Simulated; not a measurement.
# SnCH4, r2SCAN: a self-consistent calculation at fixed positions

Program: an electronic-structure code (development build), plane waves with its own PAW datasets. The system is an isolated atom, molecule or cluster in a periodic box.

## Input

Lengths are in Å, energies in eV and positions fractional. Keys for the starting density, mixing and convergence are left out.

```yaml
crystal:
  lattice:
    - [9.972245, 0.0, 0.0]
    - [0.0, 9.695004, 0.0]
    - [0.0, 0.0, 11.365725]
  atoms:
    - { symbol: Sn, position: [0.503113981, 0.490134191, 0.562928188] }
    - { symbol: C, position: [0.525666286, 0.475597401, 0.401799061] }
    - { symbol: H, position: [0.608994149, 0.402187175, 0.656932886] }
    - { symbol: H, position: [0.391005851, 0.597812825, 0.619643252] }
    - { symbol: H, position: [0.60187081, 0.409372642, 0.35997186] }
    - { symbol: H, position: [0.467340432, 0.534218624, 0.343067114] }
kpoints:
  mp_grid: { grid: [1, 1, 1], shift: [0.0, 0.0, 0.0] }
magnetization:
  spin_polarized: false
scf:
  occupations: { method: gaussian, width: 0.0163 }
  lower_state_search: "off"
hamiltonian:
  pseudopotentials: { kind: paw }
  xc: r2scan
basis:
  ecutwfc: 500
```

## Result

- Free energy: -6350.7377 eV per cell, -1058.4563 eV per atom (its zero depends on the PAW datasets)
- Energy extrapolated to zero smearing: -6350.7377 eV per cell
- Valence electrons: 22
- k-points at the start of the run: 1
- Spin: not polarised

Electrons near each atom are the smooth valence density's integral over a sphere (radii in Å: Sn 1.40, C 1.06, H 0.66). The spheres may overlap, only waves up to 11 Å⁻¹ are summed, and the values aren't ionic charges.

| Atom | Electrons |
|---|---|
| Sn 1 | 12.78 |
| C 2 | 4.30 |
| H 3 | 0.64 |
| H 4 | 0.67 |
| H 5 | 0.85 |
| H 6 | 0.91 |

Long-wave Fourier components of the smooth valence density, as its integral over the cell times exp(-iG·r), in electrons:

| h k l | d, Å | Re | Im |
|---|---|---|---|
| 0 0 1 | 11.366 | -17.9 | 2.74 |
| 1 0 0 | 9.972 | -20.1 | 1.27 |
| 0 1 0 | 9.695 | -20.2 | -1.72 |
| 1 0 1 | 7.496 | 16.9 | -3.30 |
| 1 0 -1 | 7.496 | 16.1 | 1.56 |
| 0 1 1 | 7.376 | 16.3 | -1.16 |
| 0 1 -1 | 7.376 | 16.7 | 3.75 |
| 1 1 0 | 6.951 | 19.6 | 0.42 |
| 1 -1 0 | 6.951 | 17.5 | -2.68 |
| 1 1 1 | 5.930 | -16.2 | 2.11 |
| 1 1 -1 | 5.930 | -15.7 | -2.91 |
| 1 -1 1 | 5.930 | -15.1 | 3.91 |
| 1 -1 -1 | 5.930 | -14.1 | 0.07 |
| 0 0 2 | 5.683 | 8.61 | -4.90 |

This state isn't known to be the ground state.
